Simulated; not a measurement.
# U2Sc2S6, PBEsol +U: a self-consistent calculation at fixed positions

Program: an electronic-structure code (development build), plane waves with its own PAW datasets. The cell matches entry 4342135 of the Crystallography Open Database, at 1.038 times its volume per atom.

## Input

Lengths are in Å, energies in eV and positions fractional. Keys for the starting density, mixing and convergence are left out.

```yaml
crystal:
  lattice:
    - [1.89859245, 6.13118788, 0.0]
    - [1.89859245, -6.13118788, 0.0]
    - [0.0, 0.0, -9.29550862]
  atoms:
    - { symbol: U, position: [0.7484, 0.2516, 0.75], spin: 2.0 }
    - { symbol: U, position: [0.2516, 0.7484, 0.25], spin: 2.0 }
    - { symbol: Sc, position: [0.0, 0.0, 0.0] }
    - { symbol: Sc, position: [0.0, 0.0, 0.5] }
    - { symbol: S, position: [0.35889, 0.64111, 0.9397] }
    - { symbol: S, position: [0.64111, 0.35889, 0.4397] }
    - { symbol: S, position: [0.64111, 0.35889, 0.0603] }
    - { symbol: S, position: [0.35889, 0.64111, 0.5603] }
    - { symbol: S, position: [0.08026, 0.91974, 0.75] }
    - { symbol: S, position: [0.91974, 0.08026, 0.25] }
kpoints:
  mp_grid: { grid: [5, 5, 2], shift: [0.0, 0.0, 0.5] }
magnetization:
  spin_polarized: true
scf:
  occupations: { method: fermi_dirac }
hamiltonian:
  pseudopotentials: { kind: paw }
  xc: pbesol
  hubbard:
    projectors: all-electron-ortho-atomic
    sites: [{ species: U, l: f, u_eff: 7.43 }]
    double_counting: amf
basis:
  ecutwfc: 420
```

## Result

- Free energy: -37373.5864 eV per cell, -3737.3586 eV per atom (its zero depends on the PAW datasets)
- Energy extrapolated to zero smearing: -37373.5837 eV per cell
- Valence electrons: 86
- k-points at the start of the run: 25 (the crystal's symmetry wasn't imposed)
- Spin: collinear
- Total spin moment of the cell: about 2.0 μB

Electrons near each atom are the smooth valence density's integral over a sphere (radii in Å: U 1.40, Sc 1.40, S 1.32). The spheres may overlap, only waves up to 11 Å⁻¹ are summed, and the values aren't ionic charges. The spin moments are the program's own, from other spheres that don't overlap.

| Atom | Electrons | Spin moment, μB |
|---|---|---|
| U 1 | 10.93 | 0.88 |
| U 2 | 10.93 | 0.88 |
| Sc 3 | 9.56 | 0.01 |
| Sc 4 | 9.56 | 0.01 |
| S 5 | 5.37 | 0.00 |
| S 6 | 5.37 | 0.00 |
| S 7 | 5.37 | 0.00 |
| S 8 | 5.37 | 0.00 |
| S 9 | 5.46 | -0.01 |
| S 10 | 5.46 | -0.01 |

Long-wave Fourier components of the smooth valence density, as the integral over the cell of the density times exp(-iG·r), in electrons:

| h k l | d, Å | Re | Im |
|---|---|---|---|
| 1 -1 0 | 6.131 | -1.84 | 0.00 |
| 1 -1 1 | 5.118 | 1.55 | 0.00 |
| 1 -1 -1 | 5.118 | -1.55 | 0.00 |
| 0 0 2 | 4.648 | 2.11 | 0.00 |
| 1 -1 2 | 3.704 | 23.5 | 0.00 |
| 1 -1 -2 | 3.704 | 23.5 | 0.00 |
| 0 1 0 | 3.627 | 11.4 | 0.00 |
| 1 0 0 | 3.627 | 11.4 | 0.00 |
| 0 1 1 | 3.379 | 6.50 | 0.00 |
| 0 1 -1 | 3.379 | -6.50 | 0.00 |
| 1 0 1 | 3.379 | -6.50 | 0.00 |
| 1 0 -1 | 3.379 | 6.50 | 0.00 |
| 2 -2 0 | 3.066 | 11.9 | 0.00 |
| 2 -2 1 | 2.911 | 5.60 | 0.00 |

This state isn't known to be the ground state. An open f shell has many self-consistent states, and a run often ends in a higher one.
